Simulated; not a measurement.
# CoAlF5, r2SCAN: a self-consistent calculation at fixed positions

Program: an electronic-structure code (development build), plane waves with its own PAW datasets. The cell is a known structure type with other elements put in, at an estimated volume. It was generated, and needn't be a real material.

## Input

Lengths are in Å, energies in eV and positions fractional. Keys for the starting density, mixing and convergence are left out.

```yaml
crystal:
  lattice:
    - [0.0, 0.0, 3.594007]
    - [3.752674, -3.133416, 1.797004]
    - [3.752674, 3.133416, -1.797004]
  atoms:
    - { symbol: Co, position: [0.0, 0.0, 0.0] }
    - { symbol: Al, position: [0.0, 0.5, 0.5] }
    - { symbol: F, position: [0.0, 0.742, 0.742] }
    - { symbol: F, position: [0.0, 0.258, 0.258] }
    - { symbol: F, position: [0.5, 0.5, 0.5] }
    - { symbol: F, position: [0.709, 0.791, 0.209] }
    - { symbol: F, position: [0.291, 0.209, 0.791] }
kpoints:
  mp_grid: { grid: [6, 4, 4], shift: [0.0, 0.0, 0.0] }
magnetization:
  spin_polarized: false
scf:
  occupations: { method: fermi_dirac }
  lower_state_search: "off"
hamiltonian:
  pseudopotentials: { kind: paw }
  xc: r2scan
basis:
  ecutwfc: 500
```

## Result

- Free energy: -9725.8881 eV per cell, -1389.4126 eV per atom (its zero depends on the PAW datasets)
- Energy extrapolated to zero smearing: -9725.8249 eV per cell
- Valence electrons: 55
- k-points at the start of the run: 34
- Spin: not polarised

Electrons near each atom are the smooth valence density's integral over a sphere (radii in Å: Co 1.39, Al 1.40, F 0.96). The spheres may overlap, only waves up to 11 Å⁻¹ are summed, and the values aren't ionic charges.

| Atom | Electrons |
|---|---|
| Co 1 | 16.18 |
| Al 2 | 4.47 |
| F 3 | 6.79 |
| F 4 | 6.79 |
| F 5 | 6.86 |
| F 6 | 6.76 |
| F 7 | 6.76 |

Long-wave Fourier components of the smooth valence density, as its integral over the cell times exp(-iG·r), in electrons:

| h k l | d, Å | Re | Im |
|---|---|---|---|
| 0 0 1 | 4.810 | 9.52 | 0.00 |
| 0 1 0 | 4.810 | 9.52 | 0.00 |
| 0 1 1 | 3.753 | 20.3 | 0.00 |
| 1 0 -1 | 3.241 | 6.09 | 0.00 |
| 1 1 0 | 3.241 | 6.09 | 0.00 |
| 0 1 -1 | 3.133 | 20.2 | 0.00 |
| 1 1 -1 | 3.118 | 15.8 | 0.00 |
| 1 0 0 | 3.118 | 15.8 | 0.00 |
| 0 0 2 | 2.405 | -1.91 | 0.00 |
| 0 2 0 | 2.405 | -1.91 | 0.00 |
| 1 0 -2 | 2.398 | -5.55 | 0.00 |
| 1 2 0 | 2.398 | -5.55 | 0.00 |
| 1 1 1 | 2.398 | -5.55 | 0.00 |
| 1 -1 -1 | 2.398 | -5.55 | 0.00 |

This state isn't known to be the ground state.
